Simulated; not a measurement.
# Lu3Rh3Sb2, a composed functional: a self-consistent calculation at fixed positions

Program: an electronic-structure code (development build), plane waves with its own PAW datasets. The cell is a known structure type with other elements put in, at an estimated volume. It was generated, and needn't be a real material.

## Input

Lengths are in Å, energies in eV and positions fractional. Keys for the starting density, mixing and convergence are left out.

```yaml
crystal:
  lattice:
    - [5.6454101, 0.0, 0.0]
    - [-2.82270505, 4.88907266, 0.0]
    - [-2.82270505, 1.62969055, 6.533784]
  atoms:
    - { symbol: Lu, position: [0.5, 0.5, 0.5] }
    - { symbol: Rh, position: [0.5, 0.0, 0.0] }
    - { symbol: Rh, position: [0.0, 0.5, 0.0] }
    - { symbol: Rh, position: [0.5, 0.5, 0.0] }
    - { symbol: Sb, position: [0.2423, 0.7577, 0.7269] }
    - { symbol: Sb, position: [0.7577, 0.2423, 0.2731] }
    - { symbol: Lu, position: [0.0807, 0.9193, 0.2421] }
    - { symbol: Lu, position: [0.9193, 0.0807, 0.7579] }
kpoints:
  mp_grid: { grid: [4, 4, 3], shift: [0.5, 0.5, 0.5] }
magnetization:
  spin_polarized: false
scf:
  occupations: { method: fermi_dirac, width: 0.0282 }
  lower_state_search: "off"
hamiltonian:
  pseudopotentials: { kind: paw }
  xc:
    exchange: { pbe: { weight: 1.0, kappa: 1.055, mu: 0.2166 } }
    correlation: pbesol
basis:
  ecutwfc: 420
```

## Result

- Free energy: -76476.9599 eV per cell, -9559.6200 eV per atom (its zero depends on the PAW datasets)
- Energy extrapolated to zero smearing: -76476.9515 eV per cell
- Valence electrons: 156
- k-points at the start of the run: 16
- Spin: not polarised

Electrons near each atom are the smooth valence density's integral over a sphere (radii in Å: Lu 1.40, Rh 1.40, Sb 1.40). The spheres may overlap, only waves up to 11 Å⁻¹ are summed, and the values aren't ionic charges.

| Atom | Electrons |
|---|---|
| Lu 1 | 22.64 |
| Rh 2 | 16.48 |
| Rh 3 | 16.48 |
| Rh 4 | 16.49 |
| Sb 5 | 13.58 |
| Sb 6 | 13.58 |
| Lu 7 | 22.80 |
| Lu 8 | 22.80 |

Long-wave Fourier components of the smooth valence density, as its integral over the cell times exp(-iG·r), in electrons:

| h k l | d, Å | Re | Im |
|---|---|---|---|
| 0 0 1 | 6.534 | 22.0 | 0.00 |
| 0 1 0 | 4.744 | 2.84 | 0.00 |
| 1 0 0 | 4.744 | 2.84 | 0.00 |
| 1 -1 -1 | 4.744 | 2.82 | 0.00 |
| 0 1 1 | 4.375 | 5.61 | 0.00 |
| 1 0 -1 | 4.375 | 5.61 | 0.00 |
| 1 -1 0 | 4.375 | 5.64 | 0.00 |
| 1 -1 -2 | 3.461 | 9.54 | 0.00 |
| 0 1 -1 | 3.461 | 9.54 | 0.00 |
| 1 0 1 | 3.461 | 9.54 | 0.00 |
| 0 0 2 | 3.267 | -1.61 | 0.00 |
| 0 1 2 | 3.058 | -52.1 | 0.00 |
| 1 0 -2 | 3.058 | -52.1 | 0.00 |
| 1 -1 1 | 3.058 | -52.1 | 0.00 |

This state isn't known to be the ground state.
